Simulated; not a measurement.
# S2Au3CsSe, LDA: a self-consistent calculation at fixed positions

Program: an electronic-structure code (development build), plane waves with its own PAW datasets. The cell is a crystal's, with a point defect. It was generated, and needn't be a real material.

## Input

Lengths are in Å, energies in eV and positions fractional. Keys for the starting density, mixing and convergence are left out.

```yaml
crystal:
  lattice:
    - [6.474616, 0.041996, -0.117636]
    - [-3.200938, 5.710834, -0.002349]
    - [-0.09651, -0.057945, 5.455569]
  atoms:
    - { symbol: S, position: [0.684155, 0.326549, 0.291546] }
    - { symbol: S, position: [0.328854, 0.66503, 0.682208] }
    - { symbol: Au, position: [0.496792, 0.993338, 0.995334] }
    - { symbol: Au, position: [0.027603, 0.537496, 0.033243] }
    - { symbol: Au, position: [0.478052, 0.50829, 0.014061] }
    - { symbol: Cs, position: [0.983353, 0.956655, 0.485155] }
    - { symbol: Se, position: [0.584511, 0.312083, 0.636308] }
kpoints:
  mp_grid: { grid: [3, 3, 4], shift: [0.0, 0.0, 0.5] }
magnetization:
  spin_polarized: false
scf:
  occupations: { method: fermi_dirac, width: 0.093 }
  lower_state_search: "off"
hamiltonian:
  pseudopotentials: { kind: paw }
  xc: lda
basis:
  ecutwfc: 420
```

## Result

- Free energy: -51221.5284 eV per cell, -7317.3612 eV per atom (its zero depends on the PAW datasets)
- Energy extrapolated to zero smearing: -51221.5151 eV per cell
- Valence electrons: 94
- k-points at the start of the run: 18
- Spin: not polarised

Electrons near each atom are the smooth valence density's integral over a sphere (radii in Å: S 1.32, Au 1.40, Cs 1.40, Se 1.40). The spheres may overlap, only waves up to 11 Å⁻¹ are summed, and the values aren't ionic charges.

| Atom | Electrons |
|---|---|
| S 1 | 5.62 |
| S 2 | 5.16 |
| Au 3 | 17.78 |
| Au 4 | 17.71 |
| Au 5 | 17.76 |
| Cs 6 | 6.66 |
| Se 7 | 15.34 |

Long-wave Fourier components of the smooth valence density, as its integral over the cell times exp(-iG·r), in electrons:

| h k l | d, Å | Re | Im |
|---|---|---|---|
| 0 1 0 | 5.731 | -19.9 | -6.03 |
| 1 0 0 | 5.665 | -26.6 | 2.48 |
| 1 -1 0 | 5.606 | -17.8 | -12.1 |
| 0 0 1 | 5.452 | 29.8 | 5.52 |
| 1 0 -1 | 4.012 | -11.7 | 2.13 |
| 0 1 -1 | 3.992 | -17.3 | 10.1 |
| 1 -1 -1 | 3.949 | -20.0 | 10.5 |
| 0 1 1 | 3.909 | -9.66 | 10.8 |
| 1 -1 1 | 3.869 | -12.0 | 10.4 |
| 1 0 1 | 3.849 | -10.0 | -19.4 |
| 1 1 0 | 3.308 | 6.59 | 13.5 |
| 1 -2 0 | 3.272 | 7.19 | 2.27 |
| 2 -1 0 | 3.236 | 4.30 | 5.41 |
| 1 1 -1 | 2.875 | -15.9 | -7.35 |

This state isn't known to be the ground state.
